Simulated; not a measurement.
# ScB2, PBE: a self-consistent calculation at fixed positions

Program: an electronic-structure code (development build), plane waves with its own PAW datasets. The cell matches entry 1510831 of the Crystallography Open Database, at 0.980 times its volume per atom.

## Input

Lengths are in Å, energies in eV and positions fractional. Keys for the starting density, mixing and convergence are left out.

```yaml
crystal:
  lattice:
    - [1.564213, 2.709297, 0.0]
    - [-1.564213, 2.709297, 0.0]
    - [0.0, 0.0, 3.495893]
  atoms:
    - { symbol: Sc, position: [0.0, 0.0, 0.0] }
    - { symbol: B, position: [0.3333, 0.3334, 0.5] }
    - { symbol: B, position: [0.6666, 0.6667, 0.5] }
kpoints:
  mp_grid: { grid: [7, 7, 5], shift: [0.0, 0.0, 0.5] }
magnetization:
  spin_polarized: false
scf:
  occupations: { method: fermi_dirac }
  lower_state_search: "off"
hamiltonian:
  pseudopotentials: { kind: paw }
  xc: pbe
basis:
  ecutwfc: 420
```

## Result

- Free energy: -2450.1758 eV per cell, -816.7253 eV per atom (its zero depends on the PAW datasets)
- Energy extrapolated to zero smearing: -2450.1593 eV per cell
- Valence electrons: 17
- k-points at the start of the run: 48
- Spin: not polarised

Electrons near each atom are the smooth valence density's integral over a sphere (radii in Å: Sc 1.40, B 1.15). The spheres may overlap, only waves up to 11 Å⁻¹ are summed, and the values aren't ionic charges.

| Atom | Electrons |
|---|---|
| Sc 1 | 9.96 |
| B 2 | 3.21 |
| B 3 | 3.21 |

Long-wave Fourier components of the smooth valence density, as its integral over the cell times exp(-iG·r), in electrons:

| h k l | d, Å | Re | Im |
|---|---|---|---|
| 0 0 1 | 3.496 | 3.71 | 0.00 |
| 1 1 0 | 2.709 | 4.57 | 0.00 |
| 0 1 0 | 2.709 | 4.57 | 0.00 |
| 1 0 0 | 2.709 | 4.57 | 0.00 |
| 1 1 1 | 2.142 | 5.14 | 0.00 |
| 1 1 -1 | 2.142 | 5.14 | 0.00 |
| 0 1 1 | 2.142 | 5.14 | 0.00 |
| 0 1 -1 | 2.142 | 5.14 | 0.00 |
| 1 0 1 | 2.142 | 5.14 | 0.00 |
| 1 0 -1 | 2.142 | 5.14 | 0.00 |
| 0 0 2 | 1.748 | 3.78 | 0.00 |
| 1 2 0 | 1.564 | 2.74 | 0.00 |
| 2 1 0 | 1.564 | 2.74 | 0.00 |
| 1 -1 0 | 1.564 | 2.74 | 0.00 |

This state isn't known to be the ground state.
